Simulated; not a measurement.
# Ir4O8, PBE: a self-consistent calculation at fixed positions

Program: an electronic-structure code (development build), plane waves with its own PAW datasets. The cell is strained, with displaced atoms. It was generated, and needn't be a real material.

## Input

Lengths are in Å, energies in eV and positions fractional. Keys for the starting density, mixing and convergence are left out.

```yaml
crystal:
  lattice:
    - [4.463978, 0.000423, 0.000229]
    - [0.000583, 4.464072, 3.122173]
    - [-0.000263, -4.463137, 3.120836]
  atoms:
    - { symbol: Ir, position: [0.001681, 0.007786, 0.988658] }
    - { symbol: Ir, position: [0.991025, 0.494856, 0.496801] }
    - { symbol: Ir, position: [0.487534, 0.49474, 0.001657] }
    - { symbol: Ir, position: [0.49444, 0.998489, 0.4984] }
    - { symbol: O, position: [0.320899, 0.662719, 0.35007] }
    - { symbol: O, position: [0.305258, 0.15174, 0.854722] }
    - { symbol: O, position: [0.183562, 0.147402, 0.340641] }
    - { symbol: O, position: [0.175886, 0.651098, 0.853276] }
    - { symbol: O, position: [0.686716, 0.844889, 0.15951] }
    - { symbol: O, position: [0.688127, 0.338029, 0.64202] }
    - { symbol: O, position: [0.802443, 0.342785, 0.145158] }
    - { symbol: O, position: [0.813851, 0.846604, 0.66125] }
kpoints:
  mp_grid: { grid: [4, 4, 4], shift: [0.0, 0.5, 0.5] }
magnetization:
  spin_polarized: false
scf:
  occupations: { method: methfessel_paxton, width: 0.023 }
  lower_state_search: "off"
hamiltonian:
  pseudopotentials: { kind: paw }
  xc: pbe
basis:
  ecutwfc: 420
```

## Result

- Free energy: -52269.5737 eV per cell, -4355.7978 eV per atom (its zero depends on the PAW datasets)
- Energy extrapolated to zero smearing: -52269.5735 eV per cell
- Valence electrons: 116
- k-points at the start of the run: 32
- Spin: not polarised

Electrons near each atom are the smooth valence density's integral over a sphere (radii in Å: Ir 1.40, O 0.95). The spheres may overlap, only waves up to 11 Å⁻¹ are summed, and the values aren't ionic charges.

| Atom | Electrons |
|---|---|
| Ir 1 | 16.95 |
| Ir 2 | 16.62 |
| Ir 3 | 16.73 |
| Ir 4 | 16.82 |
| O 5 | 5.83 |
| O 6 | 5.88 |
| O 7 | 5.80 |
| O 8 | 5.79 |
| O 9 | 5.77 |
| O 10 | 5.81 |
| O 11 | 5.82 |
| O 12 | 5.83 |

Long-wave Fourier components of the smooth valence density, as its integral over the cell times exp(-iG·r), in electrons:

| h k l | d, Å | Re | Im |
|---|---|---|---|
| 0 1 0 | 5.117 | 0.69 | -1.33 |
| 0 0 1 | 5.115 | 0.40 | 0.02 |
| 1 0 0 | 4.464 | 0.19 | -0.52 |
| 0 1 -1 | 4.464 | -0.29 | -1.85 |
| 1 1 0 | 3.364 | 0.38 | -1.16 |
| 1 -1 0 | 3.364 | -0.12 | 0.04 |
| 1 0 -1 | 3.363 | 0.64 | -3.28 |
| 1 0 1 | 3.363 | 0.47 | 0.14 |
| 1 1 -1 | 3.157 | 45.5 | 1.78 |
| 1 -1 1 | 3.156 | 45.6 | 1.73 |
| 0 1 1 | 3.122 | -0.04 | -0.11 |
| 0 2 -1 | 2.687 | 0.07 | -1.96 |
| 0 1 -2 | 2.686 | -0.51 | -3.54 |
| 0 2 0 | 2.558 | 21.5 | 0.18 |

This state isn't known to be the ground state.
